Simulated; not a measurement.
# Nb2Cr4, r2SCAN0: a self-consistent calculation at fixed positions

Program: an electronic-structure code (development build), plane waves with its own PAW datasets. The cell is strained, with displaced atoms. It was generated, and needn't be a real material.

## Input

Lengths are in Å, energies in eV and positions fractional. Keys for the starting density, mixing and convergence are left out.

```yaml
crystal:
  lattice:
    - [-0.02809, 3.562939, 3.597194]
    - [3.405392, -0.022503, 3.591607]
    - [3.188822, 3.340781, 0.194068]
  atoms:
    - { symbol: Nb, position: [0.002243, 0.99849, 0.000553], spin: 1.0 }
    - { symbol: Nb, position: [0.249381, 0.262268, 0.239208], spin: 1.0 }
    - { symbol: Cr, position: [0.611272, 0.607481, 0.658172], spin: 3.0 }
    - { symbol: Cr, position: [0.110296, 0.638153, 0.642137], spin: 3.0 }
    - { symbol: Cr, position: [0.621715, 0.61247, 0.15017], spin: 3.0 }
    - { symbol: Cr, position: [0.642824, 0.133321, 0.590418], spin: 3.0 }
kpoints:
  mp_grid: { grid: [3, 3, 3], shift: [0, 0, 0] }
magnetization:
  spin_polarized: true
scf:
  occupations: { method: fermi_dirac }
hamiltonian:
  pseudopotentials: { kind: paw }
  xc: r2scan0
basis:
  ecutwfc: 500
```

## Result

- Free energy: -22644.8967 eV per cell, -3774.1495 eV per atom (its zero depends on the PAW datasets)
- Energy extrapolated to zero smearing: -22644.8879 eV per cell
- Valence electrons: 82
- k-points at the start of the run: 14
- Spin: collinear
- Total spin moment of the cell: about 4.4 μB

Electrons near each atom are the smooth valence density's integral over a sphere (radii in Å: Nb 1.40, Cr 1.40). The spheres may overlap, only waves up to 11 Å⁻¹ are summed, and the values aren't ionic charges. The spin moments are the program's own, from other spheres that don't overlap.

| Atom | Electrons | Spin moment, μB |
|---|---|---|
| Nb 1 | 11.52 | -0.65 |
| Nb 2 | 11.49 | -0.58 |
| Cr 3 | 14.09 | 2.69 |
| Cr 4 | 14.06 | 2.73 |
| Cr 5 | 14.21 | -2.59 |
| Cr 6 | 14.10 | 2.62 |

Long-wave Fourier components of the smooth valence density, as its integral over the cell times exp(-iG·r), in electrons:

| h k l | d, Å | Re | Im |
|---|---|---|---|
| 0 1 0 | 4.043 | -8.67 | 5.58 |
| 1 0 0 | 4.041 | -5.93 | 7.38 |
| 1 1 1 | 3.994 | -7.38 | -6.08 |
| 0 0 1 | 3.706 | -6.32 | 6.00 |
| 1 1 0 | 3.489 | 4.71 | 0.71 |
| 1 0 1 | 3.452 | 1.45 | -0.73 |
| 0 1 1 | 3.301 | -3.74 | 0.13 |
| 2 1 1 | 2.531 | 10.9 | -1.50 |
| 1 -1 0 | 2.480 | 10.6 | -1.32 |
| 1 2 1 | 2.471 | 10.4 | -2.50 |
| 0 1 -1 | 2.383 | 9.94 | 2.27 |
| 1 0 -1 | 2.330 | 9.05 | -3.52 |
| 1 1 2 | 2.301 | 9.26 | 4.05 |
| 2 2 1 | 2.147 | 13.4 | -14.4 |

This state isn't known to be the ground state.
